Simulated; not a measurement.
# Br5InGeRb2, r2SCAN: a self-consistent calculation at fixed positions

Program: an electronic-structure code (development build), plane waves with its own PAW datasets. The cell is a crystal's, with a point defect. It was generated, and needn't be a real material.

## Input

Lengths are in Å, energies in eV and positions fractional. Keys for the starting density, mixing and convergence are left out.

```yaml
crystal:
  lattice:
    - [0.000141, 5.059368, 5.059033]
    - [5.073306, -0.006798, 5.065972]
    - [5.072272, 5.065274, -0.005765]
  atoms:
    - { symbol: Br, position: [0.749269, 0.295052, 0.247745] }
    - { symbol: In, position: [0.242312, 0.721123, 0.276217] }
    - { symbol: Br, position: [0.272199, 0.741496, 0.719885] }
    - { symbol: Br, position: [0.714682, 0.254462, 0.758452] }
    - { symbol: Br, position: [0.229149, 0.236477, 0.770922] }
    - { symbol: Br, position: [0.727611, 0.767057, 0.26232] }
    - { symbol: Ge, position: [0.501995, 0.528823, 0.494645] }
    - { symbol: Rb, position: [0.25102, 0.253829, 0.24371] }
    - { symbol: Rb, position: [0.759416, 0.753771, 0.714496] }
kpoints:
  mp_grid: { grid: [3, 3, 3], shift: [0.0, 0.0, 0.0] }
magnetization:
  spin_polarized: false
scf:
  occupations: { method: cold, width: 0.1358 }
  lower_state_search: "off"
hamiltonian:
  pseudopotentials: { kind: paw }
  xc: r2scan
basis:
  ecutwfc: 500
```

## Result

- Free energy: -30442.6762 eV per cell, -3382.5196 eV per atom (its zero depends on the PAW datasets)
- Energy extrapolated to zero smearing: -30442.6762 eV per cell
- Valence electrons: 80
- k-points at the start of the run: 14
- Spin: not polarised

Electrons near each atom are the smooth valence density's integral over a sphere (radii in Å: Br 1.40, In 1.40, Ge 1.40, Rb 1.40). The spheres may overlap, only waves up to 11 Å⁻¹ are summed, and the values aren't ionic charges.

| Atom | Electrons |
|---|---|
| Br 1 | 6.19 |
| In 2 | 11.44 |
| Br 3 | 6.29 |
| Br 4 | 6.15 |
| Br 5 | 6.10 |
| Br 6 | 6.20 |
| Ge 7 | 13.44 |
| Rb 8 | 7.47 |
| Rb 9 | 7.46 |

Long-wave Fourier components of the smooth valence density, as its integral over the cell times exp(-iG·r), in electrons:

| h k l | d, Å | Re | Im |
|---|---|---|---|
| 0 1 0 | 5.858 | -15.0 | 7.34 |
| 0 0 1 | 5.856 | -15.7 | -5.78 |
| 1 1 1 | 5.847 | -12.6 | -3.24 |
| 1 0 0 | 5.847 | -13.5 | -5.25 |
| 0 1 1 | 5.073 | 14.7 | -4.44 |
| 1 0 1 | 5.066 | 4.58 | 0.02 |
| 1 1 0 | 5.065 | 13.7 | -1.33 |
| 0 1 -1 | 3.586 | 8.04 | -9.25 |
| 1 -1 0 | 3.585 | 8.27 | 2.65 |
| 1 2 1 | 3.585 | 17.7 | 0.89 |
| 1 1 2 | 3.584 | 8.05 | 0.52 |
| 1 0 -1 | 3.584 | 17.7 | 0.19 |
| 2 1 1 | 3.577 | 8.31 | -5.94 |
| 0 2 1 | 3.059 | -6.84 | 7.48 |

This state isn't known to be the ground state.
